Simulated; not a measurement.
# TeNi3O5, a composed functional: a self-consistent calculation at fixed positions

Program: an electronic-structure code (development build), plane waves with its own PAW datasets. The cell is a crystal's, with a point defect. It was generated, and needn't be a real material.

## Input

Lengths are in Å, energies in eV and positions fractional. Keys for the starting density, mixing and convergence are left out.

```yaml
crystal:
  lattice:
    - [5.290116, -0.11103, 0.028204]
    - [-2.741213, 4.557135, -0.316146]
    - [-2.651769, 1.242688, 4.484956]
  atoms:
    - { symbol: Te, position: [0.112857, 0.831839, 0.423248] }
    - { symbol: Ni, position: [0.642174, 0.36917, 0.954468] }
    - { symbol: Ni, position: [0.357095, 0.6498, 0.074866] }
    - { symbol: O, position: [0.457093, 0.217717, 0.273575] }
    - { symbol: O, position: [0.717315, 0.92237, 0.215071] }
    - { symbol: O, position: [0.071959, 0.582715, 0.25628] }
    - { symbol: Ni, position: [0.887061, 0.156197, 0.579983] }
    - { symbol: O, position: [0.588072, 0.743939, 0.746377] }
    - { symbol: O, position: [0.27678, 0.074163, 0.735434] }
kpoints:
  mp_grid: { grid: [4, 4, 4], shift: [0.0, 0.0, 0.0] }
magnetization:
  spin_polarized: false
scf:
  occupations: { method: fermi_dirac }
  lower_state_search: "off"
hamiltonian:
  pseudopotentials: { kind: paw }
  xc: { exchange: { rpw86: 0.53, slater: 0.47 }, correlation: pbe }
total_charge: -2
basis:
  ecutwfc: 420
```

## Result

- Free energy: -27107.2305 eV per cell, -3011.9145 eV per atom (its zero depends on the PAW datasets)
- Energy extrapolated to zero smearing: -27107.0832 eV per cell
- Valence electrons: 102
- k-points at the start of the run: 36
- Spin: not polarised

Electrons near each atom are the smooth valence density's integral over a sphere (radii in Å: Te 1.40, Ni 1.38, O 0.95). The spheres may overlap, only waves up to 11 Å⁻¹ are summed, and the values aren't ionic charges.

| Atom | Electrons |
|---|---|
| Te 1 | 14.99 |
| Ni 2 | 18.05 |
| Ni 3 | 18.32 |
| O 4 | 5.64 |
| O 5 | 5.79 |
| O 6 | 5.91 |
| Ni 7 | 17.66 |
| O 8 | 5.60 |
| O 9 | 5.70 |

Long-wave Fourier components of the smooth valence density, as its integral over the cell times exp(-iG·r), in electrons:

| h k l | d, Å | Re | Im |
|---|---|---|---|
| 0 0 1 | 4.568 | 4.08 | -5.67 |
| 0 1 0 | 4.427 | 0.36 | 1.43 |
| 1 -1 -1 | 4.293 | -0.26 | -11.6 |
| 1 0 0 | 4.174 | -5.43 | 1.50 |
| 1 -1 0 | 3.981 | -9.16 | 2.46 |
| 1 0 -1 | 3.854 | -21.2 | 0.88 |
| 0 1 1 | 3.532 | -12.6 | 9.69 |
| 0 1 -1 | 2.914 | -39.8 | -1.26 |
| 1 -1 -2 | 2.661 | -42.4 | -0.86 |
| 2 -1 -1 | 2.643 | 37.7 | 0.66 |
| 1 -2 -1 | 2.642 | 35.3 | 9.43 |
| 1 0 1 | 2.642 | -39.3 | -0.36 |
| 1 1 0 | 2.550 | 33.7 | 1.17 |
| 1 -1 1 | 2.441 | -2.29 | 3.15 |

This state isn't known to be the ground state.
